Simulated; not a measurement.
# O, PBE: a self-consistent calculation at fixed positions

Program: an electronic-structure code (development build), plane waves with its own PAW datasets. The system is an isolated atom, molecule or cluster in a periodic box.

## Input

Lengths are in Å, energies in eV and positions fractional. Keys for the starting density, mixing and convergence are left out.

```yaml
crystal:
  lattice:
    - [8.661846, 0.0, 0.0]
    - [0.0, 7.3327, 0.0]
    - [0.0, 0.0, 5.846214]
  atoms:
    - { symbol: O, position: [0.14311, 0.149169, 0.466716] }
kpoints:
  mp_grid: { grid: [1, 1, 1], shift: [0.0, 0.0, 0.0] }
magnetization:
  spin_polarized: false
scf:
  occupations: { method: fermi_dirac }
  lower_state_search: "off"
hamiltonian:
  pseudopotentials: { kind: paw }
  xc: pbe
basis:
  ecutwfc: 420
```

## Result

- Free energy: -560.3333 eV per cell, -560.3333 eV per atom (its zero depends on the PAW datasets)
- Energy extrapolated to zero smearing: -560.1424 eV per cell
- Valence electrons: 6
- k-points at the start of the run: 1
- Spin: not polarised

Electrons near each atom are the smooth valence density's integral over a sphere (radii in Å: O 0.95). The spheres may overlap, only waves up to 11 Å⁻¹ are summed, and the values aren't ionic charges.

| Atom | Electrons |
|---|---|
| O 1 | 5.00 |

Long-wave Fourier components of the smooth valence density, as its integral over the cell times exp(-iG·r), in electrons:

| h k l | d, Å | Re | Im |
|---|---|---|---|
| 1 0 0 | 8.662 | 3.56 | -4.48 |
| 0 1 0 | 7.333 | 3.33 | -4.53 |
| 0 0 1 | 5.846 | -5.30 | -1.13 |
| 1 1 0 | 5.597 | -1.41 | -5.18 |
| 1 -1 0 | 5.597 | 5.36 | 0.20 |
| 1 0 1 | 4.846 | -4.00 | 3.30 |
| 1 0 -1 | 4.846 | -2.31 | 4.64 |
| 0 1 1 | 4.571 | -3.80 | 3.39 |
| 0 1 -1 | 4.571 | -2.10 | 4.64 |
| 2 0 0 | 4.331 | -1.13 | -4.87 |
| 1 1 1 | 4.043 | 0.28 | 4.87 |
| 1 1 -1 | 4.043 | 2.23 | 4.33 |
| 1 -1 1 | 4.043 | -4.72 | -1.19 |
| 1 -1 -1 | 4.043 | -4.80 | 0.83 |

This state isn't known to be the ground state.
